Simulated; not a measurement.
# Te6Mo6Ag, a composed functional: a self-consistent calculation at fixed positions

Program: an electronic-structure code (development build), plane waves with its own PAW datasets. The cell is strained, with displaced atoms. It was generated, and needn't be a real material.

## Input

Lengths are in Å, energies in eV and positions fractional. Keys for the starting density, mixing and convergence are left out.

```yaml
crystal:
  lattice:
    - [-0.013174, 4.569218, 0.030548]
    - [8.724425, -2.309678, 0.004814]
    - [4.368919, -0.065941, -8.13734]
  atoms:
    - { symbol: Te, position: [0.930109, 0.779549, 0.647862] }
    - { symbol: Te, position: [0.085049, 0.233627, 0.348295] }
    - { symbol: Mo, position: [0.710009, 0.432224, 0.694351] }
    - { symbol: Mo, position: [0.28857, 0.57414, 0.310561] }
    - { symbol: Ag, position: [0.006629, 0.002045, 0.992416] }
    - { symbol: Mo, position: [0.847743, 0.704471, 0.371575] }
    - { symbol: Mo, position: [0.162282, 0.312722, 0.613998] }
    - { symbol: Te, position: [0.828937, 0.637201, 0.085343] }
    - { symbol: Te, position: [0.168866, 0.379787, 0.899819] }
    - { symbol: Te, position: [0.527396, 0.070419, 0.739749] }
    - { symbol: Te, position: [0.469545, 0.934461, 0.231035] }
    - { symbol: Mo, position: [0.715681, 0.376336, 0.425233] }
    - { symbol: Mo, position: [0.303317, 0.622504, 0.58708] }
kpoints:
  mp_grid: { grid: [4, 3, 3], shift: [0.5, 0.5, 0.5] }
magnetization:
  spin_polarized: false
scf:
  occupations: { method: fermi_dirac }
  lower_state_search: "off"
hamiltonian:
  pseudopotentials: { kind: paw }
  xc: { exchange: r2scan, correlation: pbesol }
basis:
  ecutwfc: 500
```

## Result

- Free energy: -79489.5063 eV per cell, -6114.5774 eV per atom (its zero depends on the PAW datasets)
- Energy extrapolated to zero smearing: -79489.4306 eV per cell
- Valence electrons: 199
- k-points at the start of the run: 18
- Spin: not polarised

Electrons near each atom are the smooth valence density's integral over a sphere (radii in Å: Te 1.40, Mo 1.40, Ag 1.40). The spheres may overlap, only waves up to 11 Å⁻¹ are summed, and the values aren't ionic charges.

| Atom | Electrons |
|---|---|
| Te 1 | 14.19 |
| Te 2 | 14.22 |
| Mo 3 | 12.76 |
| Mo 4 | 12.79 |
| Ag 5 | 17.96 |
| Mo 6 | 12.69 |
| Mo 7 | 12.82 |
| Te 8 | 14.16 |
| Te 9 | 14.24 |
| Te 10 | 14.16 |
| Te 11 | 14.17 |
| Mo 12 | 12.81 |
| Mo 13 | 12.81 |

Long-wave Fourier components of the smooth valence density, as its integral over the cell times exp(-iG·r), in electrons:

| h k l | d, Å | Re | Im |
|---|---|---|---|
| 0 0 1 | 8.147 | -24.1 | 2.01 |
| 0 1 0 | 7.690 | -21.1 | 1.12 |
| 0 1 1 | 7.683 | 47.6 | 1.29 |
| 0 1 -1 | 4.612 | 10.2 | 3.31 |
| 0 1 2 | 4.607 | 18.2 | -3.86 |
| 1 0 0 | 4.381 | 25.4 | -1.87 |
| 1 -1 0 | 4.378 | 12.0 | 0.14 |
| 0 2 1 | 4.359 | 20.2 | 2.41 |
| 1 -1 -1 | 4.117 | 5.76 | -1.21 |
| 0 0 2 | 4.073 | -9.00 | -2.41 |
| 1 0 1 | 4.070 | 11.0 | 0.30 |
| 0 2 0 | 3.845 | 4.96 | 2.17 |
| 0 2 2 | 3.841 | -10.8 | -0.69 |
| 1 0 -1 | 3.677 | 8.84 | 0.53 |

This state isn't known to be the ground state.
